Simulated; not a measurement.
# RbCrF4, HSE06: a self-consistent calculation at fixed positions

Program: an electronic-structure code (development build), plane waves with its own PAW datasets. The cell is a known structure type with other elements put in, at an estimated volume. It was generated, and needn't be a real material.

## Input

Lengths are in Å, energies in eV and positions fractional. Keys for the starting density, mixing and convergence are left out.

```yaml
crystal:
  lattice:
    - [3.596245, 0.0, 0.0]
    - [0.0, 3.596245, 0.0]
    - [0.0, 0.0, 6.198623]
  atoms:
    - { symbol: Rb, position: [0.5, 0.5, 0.5] }
    - { symbol: Cr, position: [0.0, 0.0, 0.0], spin: 3.0 }
    - { symbol: F, position: [0.5, 0.0, 0.0] }
    - { symbol: F, position: [0.0, 0.5, 0.0] }
    - { symbol: F, position: [0.0, 0.0, 0.277] }
    - { symbol: F, position: [0.0, 0.0, 0.723] }
kpoints:
  mp_grid: { grid: [3, 3, 2], shift: [0, 0, 0] }
magnetization:
  spin_polarized: true
scf:
  occupations: { method: gaussian, width: 0.0233 }
hamiltonian:
  pseudopotentials: { kind: paw }
  xc: hse06
basis:
  ecutwfc: 420
```

## Result

The hybrid ran on the mesh above. Its free energy and density were then corrected to a 5×5×3 mesh, by adding the change that a PBE run showed between the two meshes.

- Free energy: -9884.4249 eV per cell, -1647.4042 eV per atom (its zero depends on the PAW datasets)
- Valence electrons: 51
- k-points at the start of the run: 6
- Spin: collinear
- Total spin moment of the cell: about 3.0 μB

Electrons near each atom are the smooth valence density's integral over a sphere (radii in Å: Rb 1.40, Cr 1.40, F 0.96). The spheres may overlap, only waves up to 11 Å⁻¹ are summed, and the values aren't ionic charges. The spin moments are the program's own, from other spheres that don't overlap.

| Atom | Electrons | Spin moment, μB |
|---|---|---|
| Rb 1 | 7.47 | 0.00 |
| Cr 2 | 16.34 | 2.19 |
| F 3 | 6.91 | 0.04 |
| F 4 | 6.91 | 0.04 |
| F 5 | 6.86 | 0.04 |
| F 6 | 6.86 | 0.04 |

Long-wave Fourier components of the smooth valence density, as its integral over the cell times exp(-iG·r), in electrons:

| h k l | d, Å | Re | Im |
|---|---|---|---|
| 0 0 1 | 6.199 | 16.2 | 0.00 |
| 0 1 0 | 3.596 | 17.1 | 0.00 |
| 1 0 0 | 3.596 | 17.1 | 0.00 |
| 0 1 1 | 3.111 | 11.9 | 0.00 |
| 0 1 -1 | 3.111 | 11.9 | 0.00 |
| 1 0 1 | 3.111 | 11.9 | 0.00 |
| 1 0 -1 | 3.111 | 11.9 | 0.00 |
| 0 0 2 | 3.099 | 14.3 | 0.00 |
| 1 1 0 | 2.543 | 11.5 | 0.00 |
| 1 -1 0 | 2.543 | 11.5 | 0.00 |
| 1 1 1 | 2.353 | -6.03 | 0.00 |
| 1 1 -1 | 2.353 | -6.03 | 0.00 |
| 1 -1 1 | 2.353 | -6.03 | 0.00 |
| 1 -1 -1 | 2.353 | -6.03 | 0.00 |

This state isn't known to be the ground state. A hybrid can settle in a wrong state on a partly filled d or f shell, so these values are doubtful.
